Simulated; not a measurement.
# CH4, PBE: a self-consistent calculation at fixed positions

Program: an electronic-structure code (development build), plane waves with its own PAW datasets. The system is an isolated atom, molecule or cluster in a periodic box.

## Input

Lengths are in Å, energies in eV and positions fractional. Keys for the starting density, mixing and convergence are left out.

```yaml
crystal:
  lattice:
    - [10.185677, 0.0, 0.0]
    - [0.0, 10.289469, 0.0]
    - [0.0, 0.0, 10.127402]
  atoms:
    - { symbol: C, position: [0.510547129, 0.483667234, 0.472250387] }
    - { symbol: H, position: [0.581347267, 0.414429679, 0.421061758] }
    - { symbol: H, position: [0.523707273, 0.470170279, 0.578938242] }
    - { symbol: H, position: [0.533465864, 0.585570321, 0.452512934] }
    - { symbol: H, position: [0.418652733, 0.459594718, 0.436548138] }
kpoints:
  mp_grid: { grid: [1, 1, 1], shift: [0.0, 0.0, 0.0] }
magnetization:
  spin_polarized: false
scf:
  occupations: { method: fermi_dirac }
  lower_state_search: "off"
hamiltonian:
  pseudopotentials: { kind: paw }
  xc: pbe
basis:
  ecutwfc: 420
```

## Result

- Free energy: -315.5765 eV per cell, -63.1153 eV per atom (its zero depends on the PAW datasets)
- Energy extrapolated to zero smearing: -315.5765 eV per cell
- Valence electrons: 8
- k-points at the start of the run: 1
- Spin: not polarised

Electrons near each atom are the smooth valence density's integral over a sphere (radii in Å: C 1.06, H 0.66). The spheres may overlap, only waves up to 11 Å⁻¹ are summed, and the values aren't ionic charges.

| Atom | Electrons |
|---|---|
| C 1 | 4.60 |
| H 2 | 0.82 |
| H 3 | 0.86 |
| H 4 | 0.87 |
| H 5 | 0.94 |

Long-wave Fourier components of the smooth valence density, as its integral over the cell times exp(-iG·r), in electrons:

| h k l | d, Å | Re | Im |
|---|---|---|---|
| 0 1 0 | 10.290 | -7.35 | -0.81 |
| 1 0 0 | 10.186 | -7.39 | 0.60 |
| 0 0 1 | 10.127 | -7.27 | -1.31 |
| 1 1 0 | 7.239 | 6.87 | 0.20 |
| 1 -1 0 | 7.239 | 6.73 | -1.20 |
| 0 1 1 | 7.218 | 6.53 | 1.87 |
| 0 1 -1 | 7.218 | 6.84 | -0.46 |
| 1 0 1 | 7.182 | 6.80 | 0.64 |
| 1 0 -1 | 7.182 | 6.63 | -1.69 |
| 1 1 1 | 5.889 | -6.18 | -1.23 |
| 1 1 -1 | 5.889 | -6.31 | 0.89 |
| 1 -1 1 | 5.889 | -6.31 | 0.04 |
| 1 -1 -1 | 5.889 | -5.97 | 2.05 |
| 0 2 0 | 5.145 | 5.69 | 1.40 |

This state isn't known to be the ground state.
